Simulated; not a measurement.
# Hg4Br4Ag4S4, LDA: a self-consistent calculation at fixed positions

Program: an electronic-structure code (development build), plane waves with its own PAW datasets. The cell is strained, with displaced atoms. It was generated, and needn't be a real material.

## Input

Lengths are in Å, energies in eV and positions fractional. Keys for the starting density, mixing and convergence are left out.

```yaml
crystal:
  lattice:
    - [9.780952, -0.11747, 0.005437]
    - [-0.056751, 4.552319, 0.030221]
    - [0.005311, 0.061117, 9.412996]
  atoms:
    - { symbol: Hg, position: [0.246559, 0.472257, 0.758354] }
    - { symbol: Hg, position: [0.748722, 0.488932, 0.227113] }
    - { symbol: Br, position: [0.285654, 0.971615, 0.99182] }
    - { symbol: Br, position: [0.717509, 0.008823, 0.02305] }
    - { symbol: Br, position: [0.244266, 0.997716, 0.490448] }
    - { symbol: Br, position: [0.745643, 0.982156, 0.517313] }
    - { symbol: Ag, position: [0.078734, 0.048448, 0.206186] }
    - { symbol: Ag, position: [0.427852, 0.933662, 0.201856] }
    - { symbol: Ag, position: [0.590065, 0.051062, 0.765174] }
    - { symbol: Ag, position: [0.903449, 0.068528, 0.782435] }
    - { symbol: S, position: [0.999094, 0.499326, 0.733774] }
    - { symbol: S, position: [0.481431, 0.495132, 0.784747] }
    - { symbol: S, position: [0.511756, 0.477139, 0.245075] }
    - { symbol: S, position: [0.010387, 0.505821, 0.284047] }
    - { symbol: Hg, position: [0.015524, 0.533344, 0.535724] }
    - { symbol: Hg, position: [0.510062, 0.498613, 0.490311] }
kpoints:
  mp_grid: { grid: [2, 4, 2], shift: [0.0, 0.0, 0.0] }
magnetization:
  spin_polarized: false
scf:
  occupations: { method: cold, width: 0.2137 }
  lower_state_search: "off"
hamiltonian:
  pseudopotentials: { kind: paw }
  xc: lda
basis:
  ecutwfc: 420
```

## Result

- Free energy: -98175.0257 eV per cell, -6135.9391 eV per atom (its zero depends on the PAW datasets)
- Energy extrapolated to zero smearing: -98175.0257 eV per cell
- Valence electrons: 208
- k-points at the start of the run: 12
- Spin: not polarised

Electrons near each atom are the smooth valence density's integral over a sphere (radii in Å: Hg 1.40, Br 1.40, Ag 1.40, S 1.32). The spheres may overlap, only waves up to 11 Å⁻¹ are summed, and the values aren't ionic charges.

| Atom | Electrons |
|---|---|
| Hg 1 | 18.64 |
| Hg 2 | 18.57 |
| Br 3 | 6.10 |
| Br 4 | 6.02 |
| Br 5 | 6.00 |
| Br 6 | 6.00 |
| Ag 7 | 18.00 |
| Ag 8 | 18.17 |
| Ag 9 | 18.06 |
| Ag 10 | 18.10 |
| S 11 | 6.49 |
| S 12 | 5.33 |
| S 13 | 5.53 |
| S 14 | 5.36 |
| Hg 15 | 19.23 |
| Hg 16 | 18.53 |

Long-wave Fourier components of the smooth valence density, as its integral over the cell times exp(-iG·r), in electrons:

| h k l | d, Å | Re | Im |
|---|---|---|---|
| 1 0 0 | 9.779 | -3.22 | 2.28 |
| 0 0 1 | 9.412 | -18.3 | 3.93 |
| 1 0 1 | 6.786 | -1.13 | 5.91 |
| 1 0 -1 | 6.777 | -6.72 | -4.88 |
| 2 0 0 | 4.889 | 28.7 | -7.10 |
| 0 0 2 | 4.706 | -54.4 | -14.9 |
| 0 1 0 | 4.551 | -2.35 | -9.97 |
| 2 0 1 | 4.341 | -28.6 | 4.68 |
| 2 0 -1 | 4.337 | -23.5 | 10.5 |
| 1 0 2 | 4.243 | -6.39 | -9.67 |
| 1 0 -2 | 4.238 | 1.24 | 1.49 |
| 1 -1 0 | 4.165 | -8.34 | 10.1 |
| 0 1 1 | 4.119 | 51.9 | -6.36 |
| 1 1 0 | 4.088 | 3.75 | -3.45 |

This state isn't known to be the ground state.
